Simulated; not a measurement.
# PtAu2, a composed functional with spin-orbit coupling: a self-consistent calculation at fixed positions

Program: an electronic-structure code (development build), plane waves with its own PAW datasets. The cell is a known structure type with other elements put in, at an estimated volume. It was generated, and needn't be a real material.

## Input

Lengths are in Å, energies in eV and positions fractional. Keys for the starting density, mixing and convergence are left out.

```yaml
crystal:
  lattice:
    - [0.0, 2.99054, 2.99054]
    - [2.99054, 0.0, 2.99054]
    - [2.99054, 2.99054, 0.0]
  atoms:
    - { symbol: Pt, position: [0.0, 0.0, 0.0] }
    - { symbol: Au, position: [0.25, 0.25, 0.25] }
    - { symbol: Au, position: [0.75, 0.75, 0.75] }
kpoints:
  mp_grid: { grid: [3, 3, 3], shift: [0, 0, 0] }
magnetization:
  noncollinear: true
  spin_orbit: true
scf:
  occupations: { method: fermi_dirac }
hamiltonian:
  pseudopotentials: { kind: paw_fr }
  xc:
    exchange: hjs_pbesol
    correlation: pbesol
    exx: { coeff: 0.165, omega: 0.195 }
basis:
  ecutwfc: 420
```

## Result

The hybrid ran on the mesh above. Its free energy and density were then corrected to a 5×5×5 mesh, by adding the change that a PBEsol run showed between the two meshes.

- Free energy: -38534.7999 eV per cell, -12844.9333 eV per atom (its zero depends on the PAW datasets)
- Valence electrons: 56
- k-points at the start of the run: 4
- Spin: spinor wavefunctions, with every site's spin moment under 0.01 μB

Electrons near each atom are the smooth valence density's integral over a sphere (radii in Å: Pt 1.40, Au 1.40). The spheres may overlap, only waves up to 11 Å⁻¹ are summed, and the values aren't ionic charges.

| Atom | Electrons |
|---|---|
| Pt 1 | 17.34 |
| Au 2 | 18.04 |
| Au 3 | 18.04 |

Long-wave Fourier components of the smooth valence density, as its integral over the cell times exp(-iG·r), in electrons:

| h k l | d, Å | Re | Im |
|---|---|---|---|
| 0 0 1 | 3.453 | 12.1 | 0.00 |
| 0 1 0 | 3.453 | 12.1 | 0.00 |
| 1 0 0 | 3.453 | 12.1 | 0.00 |
| 1 1 1 | 3.453 | 12.1 | 0.00 |
| 0 1 1 | 2.990 | -12.5 | 0.00 |
| 1 0 1 | 2.990 | -12.5 | 0.00 |
| 1 1 0 | 2.990 | -12.5 | 0.00 |
| 0 1 -1 | 2.115 | 22.4 | 0.00 |
| 1 0 -1 | 2.115 | 22.4 | 0.00 |
| 1 1 2 | 2.115 | 22.4 | 0.00 |
| 1 -1 0 | 2.115 | 22.4 | 0.00 |
| 1 2 1 | 2.115 | 22.4 | 0.00 |
| 2 1 1 | 2.115 | 22.4 | 0.00 |
| 1 1 -1 | 1.803 | 5.17 | 0.00 |

This state isn't known to be the ground state.
